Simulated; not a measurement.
# P4SiCuZr2, PBE: a self-consistent calculation at fixed positions

Program: an electronic-structure code (development build), plane waves with its own PAW datasets. The cell is a crystal's, with a point defect. It was generated, and needn't be a real material.

## Input

Lengths are in Å, energies in eV and positions fractional. Keys for the starting density, mixing and convergence are left out.

```yaml
crystal:
  lattice:
    - [2.465387, 2.495423, -0.002929]
    - [2.480306, -2.510182, -0.00414]
    - [0.012952, -0.002196, -9.067797]
  atoms:
    - { symbol: P, position: [0.25165, 0.249657, 0.001406] }
    - { symbol: P, position: [0.760052, 0.745054, 8.5e-05] }
    - { symbol: Si, position: [0.260309, 0.242494, 0.49987] }
    - { symbol: Cu, position: [0.755893, 0.729852, 0.50152] }
    - { symbol: Zr, position: [0.253419, 0.772612, 0.759529] }
    - { symbol: Zr, position: [0.741585, 0.244002, 0.236032] }
    - { symbol: P, position: [0.261884, 0.744124, 0.341079] }
    - { symbol: P, position: [0.773229, 0.244311, 0.661556] }
kpoints:
  mp_grid: { grid: [5, 5, 2], shift: [0.0, 0.0, 0.0] }
magnetization:
  spin_polarized: false
scf:
  occupations: { method: fermi_dirac }
  lower_state_search: "off"
hamiltonian:
  pseudopotentials: { kind: paw }
  xc: pbe
basis:
  ecutwfc: 420
```

## Result

- Free energy: -18653.6500 eV per cell, -2331.7062 eV per atom (its zero depends on the PAW datasets)
- Energy extrapolated to zero smearing: -18653.5776 eV per cell
- Valence electrons: 67
- k-points at the start of the run: 26
- Spin: not polarised

Electrons near each atom are the smooth valence density's integral over a sphere (radii in Å: P 1.39, Si 1.40, Cu 1.40, Zr 1.40). The spheres may overlap, only waves up to 11 Å⁻¹ are summed, and the values aren't ionic charges.

| Atom | Electrons |
|---|---|
| P 1 | 4.76 |
| P 2 | 4.74 |
| Si 3 | 4.29 |
| Cu 4 | 19.52 |
| Zr 5 | 10.29 |
| Zr 6 | 10.27 |
| P 7 | 5.29 |
| P 8 | 5.32 |

Long-wave Fourier components of the smooth valence density, as its integral over the cell times exp(-iG·r), in electrons:

| h k l | d, Å | Re | Im |
|---|---|---|---|
| 0 0 1 | 9.068 | -16.0 | 0.20 |
| 0 0 2 | 4.534 | 5.65 | -0.81 |
| 0 1 0 | 3.529 | -0.67 | 13.7 |
| 1 0 0 | 3.508 | 0.23 | 13.8 |
| 0 1 1 | 3.291 | -7.69 | -13.0 |
| 0 1 -1 | 3.286 | 11.4 | -14.6 |
| 1 0 1 | 3.273 | 8.80 | -12.8 |
| 1 0 -1 | 3.269 | -9.74 | -14.1 |
| 0 0 3 | 3.023 | -11.2 | 0.15 |
| 0 1 2 | 2.788 | -6.85 | 13.1 |
| 0 1 -2 | 2.781 | 1.32 | 13.2 |
| 1 0 2 | 2.777 | 5.41 | 12.9 |
| 1 0 -2 | 2.772 | -3.64 | 13.5 |
| 1 -1 0 | 2.503 | 4.35 | -2.67 |

This state isn't known to be the ground state.
